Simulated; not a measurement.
# Sb4Ca2Zn3, LDA: a self-consistent calculation at fixed positions

Program: an electronic-structure code (development build), plane waves with its own PAW datasets. The cell is a crystal's, with a point defect. It was generated, and needn't be a real material.

## Input

Lengths are in Å, energies in eV and positions fractional. Keys for the starting density, mixing and convergence are left out.

```yaml
crystal:
  lattice:
    - [6.548684, 3.78062, 0.001893]
    - [-2.182791, 3.78044, -0.003833]
    - [0.004823, -0.00467, 7.31687]
  atoms:
    - { symbol: Sb, position: [0.147143, 0.522222, 0.265874] }
    - { symbol: Sb, position: [0.636883, 0.963977, 0.215972] }
    - { symbol: Sb, position: [0.289372, 0.009573, 0.727391] }
    - { symbol: Sb, position: [0.851603, 0.504392, 0.721385] }
    - { symbol: Ca, position: [0.97279, 0.005719, 0.05378] }
    - { symbol: Ca, position: [0.50166, 0.54907, 0.97848] }
    - { symbol: Zn, position: [0.177807, 0.459263, 0.598312] }
    - { symbol: Zn, position: [0.353113, 0.988849, 0.374983] }
    - { symbol: Zn, position: [0.854405, 0.531067, 0.388252] }
kpoints:
  mp_grid: { grid: [3, 4, 3], shift: [0.0, 0.5, 0.5] }
magnetization:
  spin_polarized: false
scf:
  occupations: { method: fermi_dirac, width: 0.0226 }
  lower_state_search: "off"
hamiltonian:
  pseudopotentials: { kind: paw }
  xc: lda
basis:
  ecutwfc: 420
```

## Result

- Free energy: -38628.6656 eV per cell, -4292.0740 eV per atom (its zero depends on the PAW datasets)
- Energy extrapolated to zero smearing: -38628.6579 eV per cell
- Valence electrons: 116
- k-points at the start of the run: 18
- Spin: not polarised

Electrons near each atom are the smooth valence density's integral over a sphere (radii in Å: Sb 1.40, Ca 1.40, Zn 1.40). The spheres may overlap, only waves up to 11 Å⁻¹ are summed, and the values aren't ionic charges.

| Atom | Electrons |
|---|---|
| Sb 1 | 13.45 |
| Sb 2 | 13.37 |
| Sb 3 | 13.30 |
| Sb 4 | 13.17 |
| Ca 5 | 8.53 |
| Ca 6 | 8.51 |
| Zn 7 | 11.63 |
| Zn 8 | 11.35 |
| Zn 9 | 11.43 |

Long-wave Fourier components of the smooth valence density, as its integral over the cell times exp(-iG·r), in electrons:

| h k l | d, Å | Re | Im |
|---|---|---|---|
| 1 0 0 | 7.562 | 8.93 | -11.3 |
| 0 0 1 | 7.317 | -11.4 | -10.4 |
| 1 0 1 | 5.260 | -1.15 | 15.5 |
| 1 0 -1 | 5.257 | -14.7 | 7.38 |
| 0 1 0 | 4.365 | -9.18 | 5.84 |
| 2 0 0 | 3.781 | -14.7 | 7.16 |
| 1 -1 0 | 3.781 | -19.9 | -5.08 |
| 1 1 0 | 3.780 | -28.9 | -10.9 |
| 0 1 -1 | 3.752 | 4.63 | 10.8 |
| 0 1 1 | 3.746 | 18.2 | -6.25 |
| 0 0 2 | 3.658 | -23.2 | -1.51 |
| 1 -1 1 | 3.361 | 38.7 | 19.1 |
| 1 1 -1 | 3.360 | 6.69 | -0.55 |
| 2 0 1 | 3.360 | 4.96 | -16.8 |

This state isn't known to be the ground state.
